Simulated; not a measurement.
# BrI2NLi6, Hartree-Fock: a self-consistent calculation at fixed positions

Program: an electronic-structure code (development build), plane waves with its own PAW datasets. The cell is strained, with displaced atoms. It was generated, and needn't be a real material.

## Input

Lengths are in Å, energies in eV and positions fractional. Keys for the starting density, mixing and convergence are left out.

```yaml
crystal:
  lattice:
    - [0.000273, 4.48255, 4.481982]
    - [4.482826, -0.000185, 4.48244]
    - [4.483031, 4.483213, -0.00039]
  atoms:
    - { symbol: Br, position: [0.003954, 0.992973, 0.993393] }
    - { symbol: I, position: [0.761466, 0.758362, 0.730507] }
    - { symbol: I, position: [0.269708, 0.238664, 0.224661] }
    - { symbol: "N", position: [0.497651, 0.481974, 0.521549] }
    - { symbol: Li, position: [0.690355, 0.294082, 0.703004] }
    - { symbol: Li, position: [0.662231, 0.320501, 0.306762] }
    - { symbol: Li, position: [0.298453, 0.663451, 0.331682] }
    - { symbol: Li, position: [0.302537, 0.699256, 0.669096] }
    - { symbol: Li, position: [0.665929, 0.696239, 0.3342] }
    - { symbol: Li, position: [0.323499, 0.292189, 0.698436] }
kpoints:
  mp_grid: { grid: [2, 2, 2], shift: [0, 0, 0] }
magnetization:
  spin_polarized: false
scf:
  occupations: { method: gaussian, width: 0.1651 }
hamiltonian:
  pseudopotentials: { kind: paw }
  xc: hf
basis:
  ecutwfc: 420
```

## Result

The hybrid ran on the mesh above. Its free energy and density were then corrected to a 4×4×4 mesh, by adding the change that a PBE run showed between the two meshes.

- Free energy: -19249.5768 eV per cell, -1924.9577 eV per atom (its zero depends on the PAW datasets)
- Valence electrons: 64
- k-points at the start of the run: 8
- Spin: not polarised

Electrons near each atom are the smooth valence density's integral over a sphere (radii in Å: Br 1.40, I 1.40, N 1.02, Li 1.40). The spheres may overlap, only waves up to 11 Å⁻¹ are summed, and the values aren't ionic charges.

| Atom | Electrons |
|---|---|
| Br 1 | 6.22 |
| I 2 | 15.18 |
| I 3 | 15.18 |
| N 4 | 5.30 |
| Li 5 | 3.61 |
| Li 6 | 3.52 |
| Li 7 | 3.42 |
| Li 8 | 3.73 |
| Li 9 | 3.47 |
| Li 10 | 3.79 |

Long-wave Fourier components of the smooth valence density, as its integral over the cell times exp(-iG·r), in electrons:

| h k l | d, Å | Re | Im |
|---|---|---|---|
| 0 0 1 | 5.177 | -4.87 | 1.25 |
| 0 1 0 | 5.176 | -2.91 | -0.52 |
| 1 1 1 | 5.176 | -6.17 | 0.05 |
| 1 0 0 | 5.176 | -6.20 | -0.48 |
| 1 0 1 | 4.483 | -11.3 | -0.89 |
| 0 1 1 | 4.483 | -10.6 | -3.88 |
| 1 1 0 | 4.482 | -11.0 | 3.81 |
| 1 1 2 | 3.170 | 26.5 | 2.94 |
| 0 1 -1 | 3.170 | 26.7 | -3.30 |
| 1 -1 0 | 3.170 | 26.8 | -3.08 |
| 1 2 1 | 3.170 | 26.4 | 2.61 |
| 1 0 -1 | 3.170 | 27.0 | -4.49 |
| 2 1 1 | 3.169 | 26.8 | -0.23 |
| 1 0 2 | 2.704 | -0.71 | 0.22 |

This state isn't known to be the ground state.
